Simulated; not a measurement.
# HgCu2I4, r2SCAN: a self-consistent calculation at fixed positions

Program: an electronic-structure code (development build), plane waves with its own PAW datasets. The cell is strained, with displaced atoms. It was generated, and needn't be a real material.

## Input

Lengths are in Å, energies in eV and positions fractional. Keys for the starting density, mixing and convergence are left out.

```yaml
crystal:
  lattice:
    - [6.012335, 0.005003, -0.0064]
    - [0.005003, 5.924088, -0.000479]
    - [-0.006458, -0.000484, 6.058425]
  atoms:
    - { symbol: Hg, position: [0.004309, 0.990576, 0.000399] }
    - { symbol: Cu, position: [0.000852, 0.480186, 0.492792] }
    - { symbol: Cu, position: [0.525661, 0.048551, 0.522579] }
    - { symbol: I, position: [0.21608, 0.264378, 0.281861] }
    - { symbol: I, position: [0.242197, 0.740374, 0.696622] }
    - { symbol: I, position: [0.695657, 0.762793, 0.249201] }
    - { symbol: I, position: [0.765431, 0.280782, 0.70012] }
kpoints:
  mp_grid: { grid: [3, 3, 3], shift: [0.0, 0.0, 0.5] }
magnetization:
  spin_polarized: false
scf:
  occupations: { method: fermi_dirac, width: 0.0406 }
  lower_state_search: "off"
hamiltonian:
  pseudopotentials: { kind: paw }
  xc: r2scan
basis:
  ecutwfc: 500
```

## Result

- Free energy: -57202.5769 eV per cell, -8171.7967 eV per atom (its zero depends on the PAW datasets)
- Energy extrapolated to zero smearing: -57202.5769 eV per cell
- Valence electrons: 126
- k-points at the start of the run: 14
- Spin: not polarised

Electrons near each atom are the smooth valence density's integral over a sphere (radii in Å: Hg 1.40, Cu 1.40, I 1.40). The spheres may overlap, only waves up to 11 Å⁻¹ are summed, and the values aren't ionic charges.

| Atom | Electrons |
|---|---|
| Hg 1 | 18.63 |
| Cu 2 | 19.19 |
| Cu 3 | 18.71 |
| I 4 | 15.30 |
| I 5 | 15.18 |
| I 6 | 15.14 |
| I 7 | 15.38 |

Long-wave Fourier components of the smooth valence density, as the integral over the cell of the density times exp(-iG·r), in electrons:

| h k l | d, Å | Re | Im |
|---|---|---|---|
| 0 0 1 | 6.058 | -29.7 | 0.41 |
| 1 0 0 | 6.012 | 18.0 | 1.73 |
| 0 1 0 | 5.924 | 12.9 | -6.17 |
| 1 0 -1 | 4.272 | 14.5 | -0.47 |
| 1 0 1 | 4.263 | 13.3 | 0.16 |
| 0 1 -1 | 4.236 | 16.6 | 10.2 |
| 0 1 1 | 4.235 | 18.1 | 10.1 |
| 1 1 0 | 4.223 | -15.5 | -1.15 |
| 1 -1 0 | 4.216 | -18.7 | 6.41 |
| 1 1 -1 | 3.467 | 41.5 | -45.3 |
| 1 -1 -1 | 3.463 | 40.1 | 42.4 |
| 1 1 1 | 3.462 | 34.6 | 37.8 |
| 1 -1 1 | 3.458 | 58.6 | -45.1 |
| 0 0 2 | 3.029 | 5.47 | -11.3 |

This state isn't known to be the ground state.
